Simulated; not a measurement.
# Cl2C4H4Y2, r2SCAN: a self-consistent calculation at fixed positions

Program: an electronic-structure code (development build), plane waves with its own PAW datasets. The cell is a known structure type with other elements put in, at an estimated volume. It was generated, and needn't be a real material.

## Input

Lengths are in Å, energies in eV and positions fractional. Keys for the starting density, mixing and convergence are left out.

```yaml
crystal:
  lattice:
    - [6.106093, 0.0, 0.0]
    - [0.0, 3.809306, 0.0]
    - [-2.638691, 0.0, 6.162466]
  atoms:
    - { symbol: Cl, position: [0.2446, 0.75, 0.4419] }
    - { symbol: Cl, position: [0.7554, 0.25, 0.5581] }
    - { symbol: C, position: [0.5653, 0.75, 0.1642] }
    - { symbol: C, position: [0.4347, 0.25, 0.8358] }
    - { symbol: H, position: [0.698, 0.75, 0.294] }
    - { symbol: H, position: [0.302, 0.25, 0.706] }
    - { symbol: "Y", position: [0.3102, 0.25, 0.1344] }
    - { symbol: "Y", position: [0.6898, 0.75, 0.8656] }
    - { symbol: C, position: [0.1044, 0.75, 0.916] }
    - { symbol: C, position: [0.8956, 0.25, 0.084] }
    - { symbol: H, position: [0.126, 0.75, 0.772] }
    - { symbol: H, position: [0.874, 0.25, 0.228] }
kpoints:
  mp_grid: { grid: [3, 5, 3], shift: [0.0, 0.5, 0.5] }
magnetization:
  spin_polarized: false
scf:
  occupations: { method: gaussian, width: 0.0222 }
  lower_state_search: "off"
hamiltonian:
  pseudopotentials: { kind: paw }
  xc: r2scan
total_charge: 2
basis:
  ecutwfc: 500
```

## Result

- Free energy: -10961.6281 eV per cell, -913.4690 eV per atom (its zero depends on the PAW datasets)
- Energy extrapolated to zero smearing: -10961.6264 eV per cell
- Valence electrons: 54
- k-points at the start of the run: 15
- Spin: not polarised

Electrons near each atom are the smooth valence density's integral over a sphere (radii in Å: Cl 1.28, C 1.06, H 0.66, Y 1.40). The spheres may overlap, only waves up to 11 Å⁻¹ are summed, and the values aren't ionic charges.

| Atom | Electrons |
|---|---|
| Cl 1 | 6.05 |
| Cl 2 | 6.05 |
| C 3 | 3.77 |
| C 4 | 3.77 |
| H 5 | 1.07 |
| H 6 | 1.07 |
| Y 7 | 8.89 |
| Y 8 | 8.89 |
| C 9 | 3.62 |
| C 10 | 3.62 |
| H 11 | 0.94 |
| H 12 | 0.94 |

Long-wave Fourier components of the smooth valence density, as its integral over the cell times exp(-iG·r), in electrons:

| h k l | d, Å | Re | Im |
|---|---|---|---|
| 0 0 1 | 6.162 | 9.88 | 0.00 |
| 1 0 0 | 5.613 | -6.02 | 0.00 |
| 1 0 -1 | 5.322 | 5.75 | 0.00 |
| 1 0 1 | 3.517 | -8.02 | 0.00 |
| 1 0 -2 | 3.305 | 5.82 | 0.00 |
| 0 1 1 | 3.240 | -3.76 | 0.00 |
| 0 1 -1 | 3.240 | 3.76 | 0.00 |
| 1 1 0 | 3.152 | -2.02 | 0.00 |
| 1 -1 0 | 3.152 | 2.02 | 0.00 |
| 1 1 -1 | 3.098 | -7.59 | 0.00 |
| 1 -1 -1 | 3.098 | 7.59 | 0.00 |
| 0 0 2 | 3.081 | 2.33 | 0.00 |
| 2 0 -1 | 3.046 | -0.72 | 0.00 |
| 2 0 0 | 2.807 | -10.1 | 0.00 |

This state isn't known to be the ground state.
